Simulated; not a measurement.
# IC3O3, r2SCAN: a self-consistent calculation at fixed positions

Program: an electronic-structure code (development build), plane waves with its own PAW datasets. The system is an isolated atom, molecule or cluster in a periodic box.

## Input

Lengths are in Å, energies in eV and positions fractional. Keys for the starting density, mixing and convergence are left out.

```yaml
crystal:
  lattice:
    - [14.353005, 0.0, 0.0]
    - [0.0, 16.027784, 0.0]
    - [0.0, 0.0, 14.619933]
  atoms:
    - { symbol: I, position: [0.532931269, 0.506008681, 0.582683816] }
    - { symbol: C, position: [0.469598611, 0.399500893, 0.579372051] }
    - { symbol: O, position: [0.428369803, 0.349921326, 0.587190466] }
    - { symbol: C, position: [0.449031365, 0.59942549, 0.611538038] }
    - { symbol: O, position: [0.390751881, 0.650078674, 0.616382409] }
    - { symbol: C, position: [0.580579473, 0.528509036, 0.461274858] }
    - { symbol: O, position: [0.609248119, 0.53383273, 0.383617591] }
kpoints:
  mp_grid: { grid: [1, 1, 1], shift: [0.0, 0.0, 0.0] }
magnetization:
  spin_polarized: false
scf:
  occupations: { method: fermi_dirac }
  lower_state_search: "off"
hamiltonian:
  pseudopotentials: { kind: paw }
  xc: r2scan
basis:
  ecutwfc: 500
```

## Result

- Free energy: -9970.8722 eV per cell, -1424.4103 eV per atom (its zero depends on the PAW datasets)
- Energy extrapolated to zero smearing: -9970.7605 eV per cell
- Valence electrons: 47
- k-points at the start of the run: 1
- Spin: not polarised

Electrons near each atom are the smooth valence density's integral over a sphere (radii in Å: I 1.40, C 1.06, O 0.95). The spheres may overlap, only waves up to 11 Å⁻¹ are summed, and the values aren't ionic charges.

| Atom | Electrons |
|---|---|
| I 1 | 15.73 |
| C 2 | 5.93 |
| O 3 | 6.33 |
| C 4 | 4.92 |
| O 5 | 5.96 |
| C 6 | 4.73 |
| O 7 | 5.88 |

Long-wave Fourier components of the smooth valence density, as its integral over the cell times exp(-iG·r), in electrons:

| h k l | d, Å | Re | Im |
|---|---|---|---|
| 0 1 0 | 16.028 | -39.5 | 2.70 |
| 0 0 1 | 14.620 | -38.3 | 14.6 |
| 1 0 0 | 14.353 | -41.5 | 0.75 |
| 0 1 1 | 10.801 | 31.9 | -12.1 |
| 0 1 -1 | 10.801 | 32.8 | 9.28 |
| 1 1 0 | 10.692 | 35.1 | -5.13 |
| 1 -1 0 | 10.692 | 35.1 | -2.02 |
| 1 0 1 | 10.242 | 40.3 | -14.7 |
| 1 0 -1 | 10.242 | 27.7 | 12.8 |
| 1 1 1 | 8.630 | -32.9 | 15.9 |
| 1 1 -1 | 8.630 | -24.2 | -8.40 |
| 1 -1 1 | 8.630 | -33.7 | 11.2 |
| 1 -1 -1 | 8.630 | -24.7 | -6.17 |
| 0 2 0 | 8.014 | 22.7 | -4.96 |

This state isn't known to be the ground state.
